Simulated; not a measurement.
# KAlS2O8, r2SCAN: a self-consistent calculation at fixed positions

Program: an electronic-structure code (development build), plane waves with its own PAW datasets. The cell is strained, with displaced atoms. It was generated, and needn't be a real material.

## Input

Lengths are in Å, energies in eV and positions fractional. Keys for the starting density, mixing and convergence are left out.

```yaml
crystal:
  lattice:
    - [4.665359, -0.020792, 0.003878]
    - [-2.350686, 4.004069, 0.024286]
    - [0.006559, 0.051221, 7.872809]
  atoms:
    - { symbol: K, position: [0.001756, 0.023808, 0.985815] }
    - { symbol: Al, position: [0.02268, 0.001132, 0.503101] }
    - { symbol: S, position: [0.354258, 0.691166, 0.242489] }
    - { symbol: S, position: [0.612317, 0.328133, 0.765556] }
    - { symbol: O, position: [0.319003, 0.675223, 0.033719] }
    - { symbol: O, position: [0.646743, 0.320656, 0.981567] }
    - { symbol: O, position: [0.331814, 0.332496, 0.336873] }
    - { symbol: O, position: [0.657199, 0.986597, 0.335492] }
    - { symbol: O, position: [0.981184, 0.642092, 0.322678] }
    - { symbol: O, position: [0.351029, 0.341444, 0.688893] }
    - { symbol: O, position: [0.981188, 0.677845, 0.700074] }
    - { symbol: O, position: [0.675506, 0.005853, 0.686334] }
kpoints:
  mp_grid: { grid: [5, 5, 3], shift: [0.0, 0.0, 0.0] }
magnetization:
  spin_polarized: false
scf:
  occupations: { method: fermi_dirac }
  lower_state_search: "off"
hamiltonian:
  pseudopotentials: { kind: paw }
  xc: r2scan
basis:
  ecutwfc: 500
```

## Result

- Free energy: -8437.1693 eV per cell, -703.0974 eV per atom (its zero depends on the PAW datasets)
- Energy extrapolated to zero smearing: -8437.1693 eV per cell
- Valence electrons: 72
- k-points at the start of the run: 38
- Spin: not polarised

Electrons near each atom are the smooth valence density's integral over a sphere (radii in Å: K 1.40, Al 1.40, S 1.32, O 0.95). The spheres may overlap, only waves up to 11 Å⁻¹ are summed, and the values aren't ionic charges.

| Atom | Electrons |
|---|---|
| K 1 | 7.93 |
| Al 2 | 2.10 |
| S 3 | 7.04 |
| S 4 | 7.82 |
| O 5 | 5.64 |
| O 6 | 5.61 |
| O 7 | 5.67 |
| O 8 | 5.79 |
| O 9 | 5.62 |
| O 10 | 6.06 |
| O 11 | 5.69 |
| O 12 | 5.62 |

Long-wave Fourier components of the smooth valence density, as the integral over the cell of the density times exp(-iG·r), in electrons:

| h k l | d, Å | Re | Im |
|---|---|---|---|
| 0 0 1 | 7.872 | 3.34 | 1.27 |
| 1 -1 0 | 4.044 | -0.01 | -0.71 |
| 1 0 0 | 4.013 | -3.02 | 0.31 |
| 0 1 0 | 3.993 | -0.76 | -0.72 |
| 0 0 2 | 3.936 | -9.09 | 3.37 |
| 1 -1 -1 | 3.605 | -7.88 | -3.06 |
| 1 -1 1 | 3.590 | 6.38 | 2.28 |
| 1 0 1 | 3.587 | -5.28 | -0.77 |
| 0 1 1 | 3.580 | 7.13 | 0.53 |
| 1 0 -1 | 3.563 | 6.95 | -0.98 |
| 0 1 -1 | 3.543 | -5.82 | -1.68 |
| 1 -1 -2 | 2.828 | -0.54 | 0.39 |
| 0 1 2 | 2.822 | 6.77 | -1.48 |
| 1 0 2 | 2.821 | 0.21 | 0.00 |

This state isn't known to be the ground state.
